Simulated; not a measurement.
# Pb2B4O8, PBE: a self-consistent calculation at fixed positions

Program: an electronic-structure code (development build), plane waves with its own PAW datasets. The cell is a known structure type with other elements put in, then strained and with its atoms displaced. It was generated, and needn't be a real material.

## Input

Lengths are in Å, energies in eV and positions fractional. Keys for the starting density, mixing and convergence are left out.

```yaml
crystal:
  lattice:
    - [-7.880347, 0.016114, 0.056607]
    - [-0.034459, 0.020695, 4.664319]
    - [-0.026084, 4.263642, 2.35084]
  atoms:
    - { symbol: Pb, position: [0.757028, 0.977227, 0.04105] }
    - { symbol: Pb, position: [0.265949, 0.011177, 0.93174] }
    - { symbol: B, position: [0.94594, 0.258099, 0.342956] }
    - { symbol: B, position: [0.057886, 0.644891, 0.674495] }
    - { symbol: B, position: [0.552168, 0.258631, 0.343805] }
    - { symbol: B, position: [0.448517, 0.619498, 0.648046] }
    - { symbol: O, position: [0.94485, 0.643541, 0.354779] }
    - { symbol: O, position: [0.067522, 0.046715, 0.59854] }
    - { symbol: O, position: [0.565663, 0.586663, 0.383805] }
    - { symbol: O, position: [0.458762, 0.971739, 0.647815] }
    - { symbol: O, position: [0.01607, 0.328236, 0.969324] }
    - { symbol: O, position: [0.496729, 0.334735, 0.01588] }
    - { symbol: O, position: [0.748368, 0.144604, 0.340065] }
    - { symbol: O, position: [0.239348, 0.520081, 0.64552] }
kpoints:
  mp_grid: { grid: [3, 5, 4], shift: [0.0, 0.0, 0.0] }
magnetization:
  spin_polarized: false
scf:
  occupations: { method: fermi_dirac }
  lower_state_search: "off"
hamiltonian:
  pseudopotentials: { kind: paw }
  xc: pbe
basis:
  ecutwfc: 420
```

## Result

- Free energy: -28976.1716 eV per cell, -2069.7265 eV per atom (its zero depends on the PAW datasets)
- Energy extrapolated to zero smearing: -28976.1716 eV per cell
- Valence electrons: 88
- k-points at the start of the run: 31
- Spin: not polarised

Electrons near each atom are the smooth valence density's integral over a sphere (radii in Å: Pb 1.40, B 1.15, O 0.95). The spheres may overlap, only waves up to 11 Å⁻¹ are summed, and the values aren't ionic charges.

| Atom | Electrons |
|---|---|
| Pb 1 | 12.30 |
| Pb 2 | 12.20 |
| B 3 | 3.22 |
| B 4 | 3.42 |
| B 5 | 3.64 |
| B 6 | 3.13 |
| O 7 | 5.65 |
| O 8 | 5.79 |
| O 9 | 5.73 |
| O 10 | 5.79 |
| O 11 | 5.76 |
| O 12 | 5.80 |
| O 13 | 5.86 |
| O 14 | 5.81 |

Long-wave Fourier components of the smooth valence density, as its integral over the cell times exp(-iG·r), in electrons:

| h k l | d, Å | Re | Im |
|---|---|---|---|
| 1 0 0 | 7.880 | -0.59 | -0.24 |
| 0 0 1 | 4.253 | 4.73 | 1.40 |
| 0 1 1 | 4.105 | 11.4 | -4.25 |
| 0 1 0 | 4.074 | 12.0 | -6.33 |
| 2 0 0 | 3.940 | 1.44 | -0.81 |
| 1 0 1 | 3.749 | 19.8 | -0.31 |
| 1 0 -1 | 3.736 | -21.3 | 0.66 |
| 1 1 1 | 3.663 | 2.05 | -3.08 |
| 1 1 0 | 3.635 | 1.26 | 2.34 |
| 1 -1 -1 | 3.619 | 1.59 | 0.38 |
| 1 -1 0 | 3.603 | -1.11 | 3.48 |
| 2 0 1 | 2.896 | -9.87 | 3.17 |
| 2 0 -1 | 2.885 | -10.9 | 4.03 |
| 2 1 1 | 2.864 | -15.2 | 1.93 |

This state isn't known to be the ground state.
